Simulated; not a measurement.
# N2BCl2Sr2, PBE: a self-consistent calculation at fixed positions

Program: an electronic-structure code (development build), plane waves with its own PAW datasets. The cell is a known structure type with other elements put in, at an estimated volume. It was generated, and needn't be a real material.

## Input

Lengths are in Å, energies in eV and positions fractional. Keys for the starting density, mixing and convergence are left out.

```yaml
crystal:
  lattice:
    - [0.0, 4.292139, 0.0]
    - [4.858039, -2.146069, 0.0]
    - [0.998416, 0.0, -7.251895]
  atoms:
    - { symbol: "N", position: [0.1156, 0.2312, 0.5542] }
    - { symbol: "N", position: [0.8844, 0.7688, 0.4458] }
    - { symbol: B, position: [0.0, 0.0, 0.5] }
    - { symbol: Cl, position: [0.37041, 0.74082, 0.85173] }
    - { symbol: Cl, position: [0.62959, 0.25918, 0.14827] }
    - { symbol: Sr, position: [0.31766, 0.63532, 0.27079] }
    - { symbol: Sr, position: [0.68234, 0.36468, 0.72921] }
kpoints:
  mp_grid: { grid: [5, 4, 3], shift: [0.5, 0.5, 0.0] }
magnetization:
  spin_polarized: false
scf:
  occupations: { method: fermi_dirac }
  lower_state_search: "off"
hamiltonian:
  pseudopotentials: { kind: paw }
  xc: pbe
basis:
  ecutwfc: 420
```

## Result

- Free energy: -10180.6175 eV per cell, -1454.3739 eV per atom (its zero depends on the PAW datasets)
- Energy extrapolated to zero smearing: -10180.5255 eV per cell
- Valence electrons: 47
- k-points at the start of the run: 30
- Spin: not polarised

Electrons near each atom are the smooth valence density's integral over a sphere (radii in Å: N 1.02, B 1.15, Cl 1.28, Sr 1.40). The spheres may overlap, only waves up to 11 Å⁻¹ are summed, and the values aren't ionic charges.

| Atom | Electrons |
|---|---|
| N 1 | 5.13 |
| N 2 | 5.13 |
| B 3 | 5.14 |
| Cl 4 | 6.25 |
| Cl 5 | 6.25 |
| Sr 6 | 8.01 |
| Sr 7 | 8.01 |

Long-wave Fourier components of the smooth valence density, as its integral over the cell times exp(-iG·r), in electrons:

| h k l | d, Å | Re | Im |
|---|---|---|---|
| 0 0 1 | 7.252 | -6.30 | 0.00 |
| 0 1 0 | 4.813 | -6.75 | 0.00 |
| 0 1 1 | 4.288 | 2.21 | 0.00 |
| 1 -1 0 | 3.920 | -3.51 | 0.00 |
| 1 0 0 | 3.920 | -3.51 | 0.00 |
| 0 1 -1 | 3.780 | -5.85 | 0.00 |
| 0 0 2 | 3.626 | -5.58 | 0.00 |
| 1 0 1 | 3.531 | -13.3 | 0.00 |
| 1 -1 -1 | 3.531 | -13.3 | 0.00 |
| 1 -1 1 | 3.371 | -6.81 | 0.00 |
| 1 0 -1 | 3.371 | -6.81 | 0.00 |
| 0 1 2 | 3.107 | -5.35 | 0.00 |
| 1 0 2 | 2.739 | 12.9 | 0.00 |
| 1 -1 -2 | 2.739 | 12.9 | 0.00 |

This state isn't known to be the ground state.
